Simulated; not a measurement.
# O6Na4K2B2, r2SCAN: a self-consistent calculation at fixed positions

Program: an electronic-structure code (development build), plane waves with its own PAW datasets. The cell is strained, with displaced atoms. It was generated, and needn't be a real material.

## Input

Lengths are in Å, energies in eV and positions fractional. Keys for the starting density, mixing and convergence are left out.

```yaml
crystal:
  lattice:
    - [6.148922, -0.067146, -0.020434]
    - [-0.062287, 5.715228, 0.044934]
    - [-0.018841, 0.044662, 5.756265]
  atoms:
    - { symbol: O, position: [0.250698, 0.748847, 0.039182] }
    - { symbol: O, position: [0.74897, 0.249388, 0.96098] }
    - { symbol: Na, position: [0.475961, 0.749832, 0.366231] }
    - { symbol: Na, position: [0.023928, 0.755148, 0.371142] }
    - { symbol: Na, position: [0.975832, 0.254427, 0.629473] }
    - { symbol: Na, position: [0.519658, 0.251599, 0.63336] }
    - { symbol: O, position: [0.252194, 0.962219, 0.654832] }
    - { symbol: O, position: [0.251562, 0.539013, 0.655823] }
    - { symbol: O, position: [0.752527, 0.03147, 0.346625] }
    - { symbol: O, position: [0.746704, 0.466207, 0.347454] }
    - { symbol: K, position: [0.746023, 0.749487, 0.918608] }
    - { symbol: K, position: [0.25223, 0.257506, 0.076641] }
    - { symbol: B, position: [0.250887, 0.753367, 0.797313] }
    - { symbol: B, position: [0.751792, 0.249794, 0.205443] }
kpoints:
  mp_grid: { grid: [3, 3, 3], shift: [0.5, 0.5, 0.5] }
magnetization:
  spin_polarized: false
scf:
  occupations: { method: fermi_dirac }
  lower_state_search: "off"
hamiltonian:
  pseudopotentials: { kind: paw }
  xc: r2scan
basis:
  ecutwfc: 500
```

## Result

- Free energy: -12777.8049 eV per cell, -912.7004 eV per atom (its zero depends on the PAW datasets)
- Energy extrapolated to zero smearing: -12777.8049 eV per cell
- Valence electrons: 96
- k-points at the start of the run: 14
- Spin: not polarised

Electrons near each atom are the smooth valence density's integral over a sphere (radii in Å: O 0.95, Na 1.40, K 1.40, B 1.15). The spheres may overlap, only waves up to 11 Å⁻¹ are summed, and the values aren't ionic charges.

| Atom | Electrons |
|---|---|
| O 1 | 5.83 |
| O 2 | 5.82 |
| Na 3 | 8.42 |
| Na 4 | 8.41 |
| Na 5 | 8.40 |
| Na 6 | 8.41 |
| O 7 | 5.81 |
| O 8 | 5.78 |
| O 9 | 5.78 |
| O 10 | 5.77 |
| K 11 | 7.83 |
| K 12 | 7.83 |
| B 13 | 4.68 |
| B 14 | 4.44 |

Long-wave Fourier components of the smooth valence density, as its integral over the cell times exp(-iG·r), in electrons:

| h k l | d, Å | Re | Im |
|---|---|---|---|
| 1 0 0 | 6.148 | -0.54 | -0.21 |
| 0 0 1 | 5.756 | -9.50 | 0.29 |
| 0 1 0 | 5.714 | -0.38 | 0.42 |
| 1 -1 0 | 4.231 | -10.3 | 0.33 |
| 1 0 -1 | 4.215 | -9.84 | 0.02 |
| 1 0 1 | 4.188 | 8.89 | -0.27 |
| 1 1 0 | 4.141 | 10.8 | 0.16 |
| 0 1 1 | 4.087 | 11.2 | -0.49 |
| 0 1 -1 | 4.024 | -11.8 | 0.00 |
| 1 -1 -1 | 3.435 | 4.22 | 0.87 |
| 1 -1 1 | 3.384 | 4.88 | 0.00 |
| 1 1 1 | 3.372 | -4.83 | -0.15 |
| 1 1 -1 | 3.350 | -4.84 | 0.67 |
| 2 0 0 | 3.074 | -15.0 | 0.46 |

This state isn't known to be the ground state.
